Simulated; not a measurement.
# ErCu4Sb2, r2SCAN: a self-consistent calculation at fixed positions

Program: an electronic-structure code (development build), plane waves with its own PAW datasets. The cell is a known structure type with other elements put in, at an estimated volume. It was generated, and needn't be a real material.

## Input

Lengths are in Å, energies in eV and positions fractional. Keys for the starting density, mixing and convergence are left out.

```yaml
crystal:
  lattice:
    - [4.459571, 0.0, 0.0]
    - [-2.229786, 3.862105, 0.0]
    - [0.0, -2.574733, 7.848747]
  atoms:
    - { symbol: Er, position: [0.0, 0.0, 0.0] }
    - { symbol: Cu, position: [0.14193, 0.28386, 0.42579] }
    - { symbol: Cu, position: [0.85807, 0.71614, 0.57421] }
    - { symbol: Cu, position: [0.43502, 0.87004, 0.30506] }
    - { symbol: Cu, position: [0.56498, 0.12996, 0.69494] }
    - { symbol: Sb, position: [0.25457, 0.50914, 0.76371] }
    - { symbol: Sb, position: [0.74543, 0.49086, 0.23629] }
kpoints:
  mp_grid: { grid: [5, 5, 3], shift: [0.0, 0.5, 0.5] }
magnetization:
  spin_polarized: false
scf:
  occupations: { method: fermi_dirac, width: 0.0329 }
  lower_state_search: standard
hamiltonian:
  pseudopotentials: { kind: paw }
  xc: r2scan
basis:
  ecutwfc: 500
```

## Result

- Free energy: -51621.5136 eV per cell, -7374.5019 eV per atom (its zero depends on the PAW datasets)
- Energy extrapolated to zero smearing: -51621.4608 eV per cell
- Valence electrons: 128
- k-points at the start of the run: 24
- Spin: not polarised

Electrons near each atom are the smooth valence density's integral over a sphere (radii in Å: Er 1.40, Cu 1.40, Sb 1.40). The spheres may overlap, only waves up to 11 Å⁻¹ are summed, and the values aren't ionic charges.

| Atom | Electrons |
|---|---|
| Er 1 | 19.92 |
| Cu 2 | 18.34 |
| Cu 3 | 18.34 |
| Cu 4 | 18.52 |
| Cu 5 | 18.52 |
| Sb 6 | 13.28 |
| Sb 7 | 13.28 |

Long-wave Fourier components of the smooth valence density, as its integral over the cell times exp(-iG·r), in electrons:

| h k l | d, Å | Re | Im |
|---|---|---|---|
| 0 0 1 | 7.849 | -22.1 | 0.00 |
| 0 0 2 | 3.924 | -10.0 | 0.00 |
| 1 0 0 | 3.811 | 6.66 | 0.00 |
| 1 -1 0 | 3.811 | 6.66 | 0.00 |
| 0 1 -1 | 3.811 | 6.67 | 0.00 |
| 1 0 -1 | 3.670 | 10.6 | 0.00 |
| 1 -1 1 | 3.670 | 10.6 | 0.00 |
| 0 1 0 | 3.670 | 10.6 | 0.00 |
| 1 0 1 | 3.229 | 4.60 | 0.00 |
| 1 -1 -1 | 3.229 | 4.60 | 0.00 |
| 0 1 -2 | 3.229 | 4.60 | 0.00 |
| 1 0 -2 | 2.986 | 17.8 | 0.00 |
| 0 1 1 | 2.986 | 17.8 | 0.00 |
| 1 -1 2 | 2.986 | 17.8 | 0.00 |

This state isn't known to be the ground state.
